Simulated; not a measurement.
# Ti2N2Br2, r2SCAN with spin-orbit coupling: a self-consistent calculation at fixed positions

Program: an electronic-structure code (development build), plane waves with its own PAW datasets. The cell is a known structure type with other elements put in, at an estimated volume. It was generated, and needn't be a real material.

## Input

Lengths are in Å, energies in eV and positions fractional. Keys for the starting density, mixing and convergence are left out.

```yaml
crystal:
  lattice:
    - [4.084708, 0.0, 0.0]
    - [0.0, 3.553775, 0.0]
    - [0.0, 0.0, 8.63485]
  atoms:
    - { symbol: Ti, position: [0.0, 0.5, 0.095], spin: 1, spin_axis: [0.0, 0.0, 1.0] }
    - { symbol: Ti, position: [0.5, 0.0, 0.905], spin: 1, spin_axis: [0.0, 0.0, 1.0] }
    - { symbol: "N", position: [0.0, 0.0, 0.965] }
    - { symbol: "N", position: [0.5, 0.5, 0.035] }
    - { symbol: Br, position: [0.0, 0.0, 0.35] }
    - { symbol: Br, position: [0.5, 0.5, 0.65] }
kpoints:
  mp_grid: { grid: [5, 5, 2], shift: [0.0, 0.5, 0.0] }
magnetization:
  noncollinear: true
  spin_orbit: true
scf:
  occupations: { method: fermi_dirac }
hamiltonian:
  pseudopotentials: { kind: paw_fr }
  xc: r2scan
basis:
  ecutwfc: 500
```

## Result

- Free energy: -11364.1766 eV per cell, -1894.0294 eV per atom (its zero depends on the PAW datasets)
- Energy extrapolated to zero smearing: -11364.1765 eV per cell
- Valence electrons: 48
- k-points at the start of the run: 18
- Spin: spinor wavefunctions, with every site's spin moment under 0.01 μB

Electrons near each atom are the smooth valence density's integral over a sphere (radii in Å: Ti 1.40, N 1.02, Br 1.40). The spheres may overlap, only waves up to 11 Å⁻¹ are summed, and the values aren't ionic charges.

| Atom | Electrons |
|---|---|
| Ti 1 | 10.92 |
| Ti 2 | 10.92 |
| N 3 | 4.88 |
| N 4 | 4.88 |
| Br 5 | 6.02 |
| Br 6 | 6.02 |

Long-wave Fourier components of the smooth valence density, as its integral over the cell times exp(-iG·r), in electrons:

| h k l | d, Å | Re | Im |
|---|---|---|---|
| 0 0 1 | 8.635 | 20.1 | 0.00 |
| 0 0 2 | 4.317 | 11.4 | 0.00 |
| 1 0 1 | 3.692 | 0.00 | -13.7 |
| 1 0 -1 | 3.692 | 0.00 | 13.7 |
| 0 1 1 | 3.286 | 0.00 | 4.64 |
| 0 1 -1 | 3.286 | 0.00 | -4.64 |
| 1 0 2 | 2.967 | 0.00 | -4.99 |
| 1 0 -2 | 2.967 | 0.00 | 4.99 |
| 0 0 3 | 2.878 | 7.58 | 0.00 |
| 0 1 2 | 2.744 | 0.00 | 19.5 |
| 0 1 -2 | 2.744 | 0.00 | -19.5 |
| 1 1 0 | 2.681 | -2.21 | 0.00 |
| 1 -1 0 | 2.681 | -2.21 | 0.00 |
| 1 1 1 | 2.561 | -6.78 | 0.00 |

This state isn't known to be the ground state.
